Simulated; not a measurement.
# Yb4InGe4Co2, PBE: a self-consistent calculation at fixed positions

Program: an electronic-structure code (development build), plane waves with its own PAW datasets. The cell is a known structure type with other elements put in, then strained and with its atoms displaced. It was generated, and needn't be a real material.

## Input

Lengths are in Å, energies in eV and positions fractional. Keys for the starting density, mixing and convergence are left out.

```yaml
crystal:
  lattice:
    - [-0.004474, 4.211819, -0.046134]
    - [7.652806, -2.114079, 0.004425]
    - [2.236369, 0.070319, -6.646369]
  atoms:
    - { symbol: Yb, position: [0.382635, 0.788963, 0.356534] }
    - { symbol: Yb, position: [0.635713, 0.187849, 0.587544] }
    - { symbol: Yb, position: [0.358188, 0.642298, 0.934581] }
    - { symbol: Yb, position: [0.632046, 0.324121, 0.036626] }
    - { symbol: In, position: [0.969962, 0.97573, 0.015607] }
    - { symbol: Ge, position: [0.20152, 0.424829, 0.748069] }
    - { symbol: Ge, position: [0.70578, 0.555372, 0.291335] }
    - { symbol: Ge, position: [0.052095, 0.131478, 0.340639] }
    - { symbol: Ge, position: [0.916168, 0.87267, 0.662264] }
    - { symbol: Co, position: [0.157249, 0.468177, 0.348623] }
    - { symbol: Co, position: [0.756881, 0.577343, 0.592984] }
kpoints:
  mp_grid: { grid: [5, 3, 3], shift: [0.5, 0.5, 0.5] }
magnetization:
  spin_polarized: false
scf:
  occupations: { method: fermi_dirac }
  lower_state_search: "off"
hamiltonian:
  pseudopotentials: { kind: paw }
  xc: pbe
basis:
  ecutwfc: 420
```

## Result

- Free energy: -88213.5619 eV per cell, -8019.4147 eV per atom (its zero depends on the PAW datasets)
- Energy extrapolated to zero smearing: -88213.3019 eV per cell
- Valence electrons: 199
- k-points at the start of the run: 23
- Spin: not polarised

Electrons near each atom are the smooth valence density's integral over a sphere (radii in Å: Yb 1.40, In 1.40, Ge 1.40, Co 1.39). The spheres may overlap, only waves up to 11 Å⁻¹ are summed, and the values aren't ionic charges.

| Atom | Electrons |
|---|---|
| Yb 1 | 22.23 |
| Yb 2 | 22.14 |
| Yb 3 | 22.28 |
| Yb 4 | 22.15 |
| In 5 | 11.48 |
| Ge 6 | 13.27 |
| Ge 7 | 13.65 |
| Ge 8 | 13.12 |
| Ge 9 | 13.11 |
| Co 10 | 17.14 |
| Co 11 | 16.99 |

Long-wave Fourier components of the smooth valence density, as its integral over the cell times exp(-iG·r), in electrons:

| h k l | d, Å | Re | Im |
|---|---|---|---|
| 0 1 0 | 7.245 | -34.4 | 2.88 |
| 0 0 1 | 6.640 | -19.1 | -6.72 |
| 0 1 1 | 5.936 | -2.85 | -1.43 |
| 0 1 -1 | 4.260 | -8.88 | -3.97 |
| 1 -1 0 | 4.054 | -5.45 | 10.4 |
| 1 0 0 | 4.034 | -13.1 | 6.97 |
| 0 2 1 | 3.722 | 1.09 | 13.3 |
| 1 0 1 | 3.630 | -22.0 | -9.49 |
| 0 2 0 | 3.623 | -1.50 | -8.97 |
| 1 -1 -1 | 3.571 | 3.74 | -3.36 |
| 0 1 2 | 3.470 | -21.3 | -24.5 |
| 1 -1 1 | 3.358 | 13.5 | 8.42 |
| 0 0 2 | 3.320 | 12.1 | 10.2 |
| 1 0 -1 | 3.290 | 2.12 | -11.5 |

This state isn't known to be the ground state.
